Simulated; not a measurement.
# S2Si2Zr2, PBE: a self-consistent calculation at fixed positions

Program: an electronic-structure code (development build), plane waves with its own PAW datasets. The cell matches entry 1527641 of the Crystallography Open Database, at 1.042 times its volume per atom.

## Input

Lengths are in Å, energies in eV and positions fractional. Keys for the starting density, mixing and convergence are left out.

```yaml
crystal:
  lattice:
    - [3.593096, 0.0, 0.0]
    - [0.0, 3.593096, 0.0]
    - [0.0, 0.0, 8.166588]
  atoms:
    - { symbol: S, position: [0.0, 0.5, 0.622] }
    - { symbol: S, position: [0.5, 0.0, 0.378] }
    - { symbol: Si, position: [0.0, 0.0, 0.0] }
    - { symbol: Si, position: [0.5, 0.5, 0.0] }
    - { symbol: Zr, position: [0.0, 0.5, 0.2725] }
    - { symbol: Zr, position: [0.5, 0.0, 0.7275] }
kpoints:
  mp_grid: { grid: [5, 5, 3], shift: [0.0, 0.0, 0.0] }
magnetization:
  spin_polarized: false
scf:
  occupations: { method: fermi_dirac }
  lower_state_search: "off"
hamiltonian:
  pseudopotentials: { kind: paw }
  xc: pbe
basis:
  ecutwfc: 420
```

## Result

- Free energy: -11450.7170 eV per cell, -1908.4528 eV per atom (its zero depends on the PAW datasets)
- Energy extrapolated to zero smearing: -11450.6806 eV per cell
- Valence electrons: 44
- k-points at the start of the run: 12
- Spin: not polarised

Electrons near each atom are the smooth valence density's integral over a sphere (radii in Å: S 1.32, Si 1.40, Zr 1.40). The spheres may overlap, only waves up to 11 Å⁻¹ are summed, and the values aren't ionic charges.

| Atom | Electrons |
|---|---|
| S 1 | 5.45 |
| S 2 | 5.45 |
| Si 3 | 3.52 |
| Si 4 | 3.52 |
| Zr 5 | 10.03 |
| Zr 6 | 10.03 |

Long-wave Fourier components of the smooth valence density, as its integral over the cell times exp(-iG·r), in electrons:

| h k l | d, Å | Re | Im |
|---|---|---|---|
| 0 0 1 | 8.167 | -3.94 | 0.00 |
| 0 0 2 | 4.083 | -10.8 | 0.00 |
| 0 1 1 | 3.289 | 0.00 | 8.68 |
| 0 1 -1 | 3.289 | 0.00 | -8.68 |
| 1 0 1 | 3.289 | 0.00 | -8.68 |
| 1 0 -1 | 3.289 | 0.00 | 8.68 |
| 0 0 3 | 2.722 | 8.49 | 0.00 |
| 0 1 2 | 2.697 | 0.00 | 1.52 |
| 0 1 -2 | 2.697 | 0.00 | -1.52 |
| 1 0 2 | 2.697 | 0.00 | -1.52 |
| 1 0 -2 | 2.697 | 0.00 | 1.52 |
| 1 1 0 | 2.541 | -12.0 | 0.00 |
| 1 -1 0 | 2.541 | -12.0 | 0.00 |
| 1 1 1 | 2.426 | 4.56 | 0.00 |

This state isn't known to be the ground state.
